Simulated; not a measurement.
# Sr3Be2O8, a composed functional: a self-consistent calculation at fixed positions

Program: an electronic-structure code (development build), plane waves with its own PAW datasets. The cell is a known structure type with other elements put in, then strained and with its atoms displaced. It was generated, and needn't be a real material.

## Input

Lengths are in Å, energies in eV and positions fractional. Keys for the starting density, mixing and convergence are left out.

```yaml
crystal:
  lattice:
    - [2.75961, 4.743526, -0.078929]
    - [-2.707529, 4.713458, -0.040417]
    - [-0.06403, -3.23583, 6.670098]
  atoms:
    - { symbol: Sr, position: [0.016281, 0.986478, 0.017953] }
    - { symbol: Sr, position: [0.209068, 0.233493, 0.604382] }
    - { symbol: Sr, position: [0.800161, 0.806886, 0.38585] }
    - { symbol: Be, position: [0.376447, 0.393428, 0.204473] }
    - { symbol: Be, position: [0.596816, 0.589076, 0.785535] }
    - { symbol: O, position: [0.310849, 0.335819, 0.977831] }
    - { symbol: O, position: [0.691548, 0.663121, 0.012398] }
    - { symbol: O, position: [0.758086, 0.199661, 0.668346] }
    - { symbol: O, position: [0.736702, 0.733095, 0.700761] }
    - { symbol: O, position: [0.243037, 0.74014, 0.693864] }
    - { symbol: O, position: [0.267638, 0.762348, 0.326848] }
    - { symbol: O, position: [0.7872, 0.248249, 0.317081] }
    - { symbol: O, position: [0.244521, 0.3204, 0.339175] }
kpoints:
  mp_grid: { grid: [4, 4, 3], shift: [0.5, 0.5, 0.0] }
magnetization:
  spin_polarized: false
scf:
  occupations: { method: fermi_dirac }
  lower_state_search: "off"
hamiltonian:
  pseudopotentials: { kind: paw }
  xc: { exchange: r2scan, correlation: pbe }
basis:
  ecutwfc: 500
```

## Result

- Free energy: -15399.7853 eV per cell, -1184.5989 eV per atom (its zero depends on the PAW datasets)
- Energy extrapolated to zero smearing: -15399.4593 eV per cell
- Valence electrons: 82
- k-points at the start of the run: 24
- Spin: not polarised

Electrons near each atom are the smooth valence density's integral over a sphere (radii in Å: Sr 1.40, Be 1.31, O 0.95). The spheres may overlap, only waves up to 11 Å⁻¹ are summed, and the values aren't ionic charges.

| Atom | Electrons |
|---|---|
| Sr 1 | 7.98 |
| Sr 2 | 8.14 |
| Sr 3 | 8.11 |
| Be 4 | 3.90 |
| Be 5 | 4.24 |
| O 6 | 5.59 |
| O 7 | 5.59 |
| O 8 | 5.49 |
| O 9 | 5.50 |
| O 10 | 5.53 |
| O 11 | 5.52 |
| O 12 | 5.50 |
| O 13 | 5.60 |

Long-wave Fourier components of the smooth valence density, as its integral over the cell times exp(-iG·r), in electrons:

| h k l | d, Å | Re | Im |
|---|---|---|---|
| 0 0 1 | 6.628 | -7.04 | -0.24 |
| 1 1 -1 | 4.625 | 0.29 | -0.23 |
| 1 0 0 | 4.599 | 5.92 | -1.07 |
| 0 1 0 | 4.583 | 1.42 | 0.77 |
| 1 0 -1 | 4.331 | 0.24 | 2.49 |
| 0 1 -1 | 4.258 | 0.61 | 2.27 |
| 1 1 0 | 4.228 | -0.07 | 2.61 |
| 1 1 -2 | 3.469 | -3.33 | 1.65 |
| 0 1 1 | 3.418 | -3.61 | 2.31 |
| 1 0 1 | 3.394 | -2.89 | -1.29 |
| 0 0 2 | 3.314 | -2.54 | 1.36 |
| 1 0 -2 | 3.088 | 1.66 | -1.27 |
| 0 1 -2 | 3.040 | 3.83 | -0.51 |
| 1 1 1 | 3.006 | 3.78 | -3.02 |

This state isn't known to be the ground state.
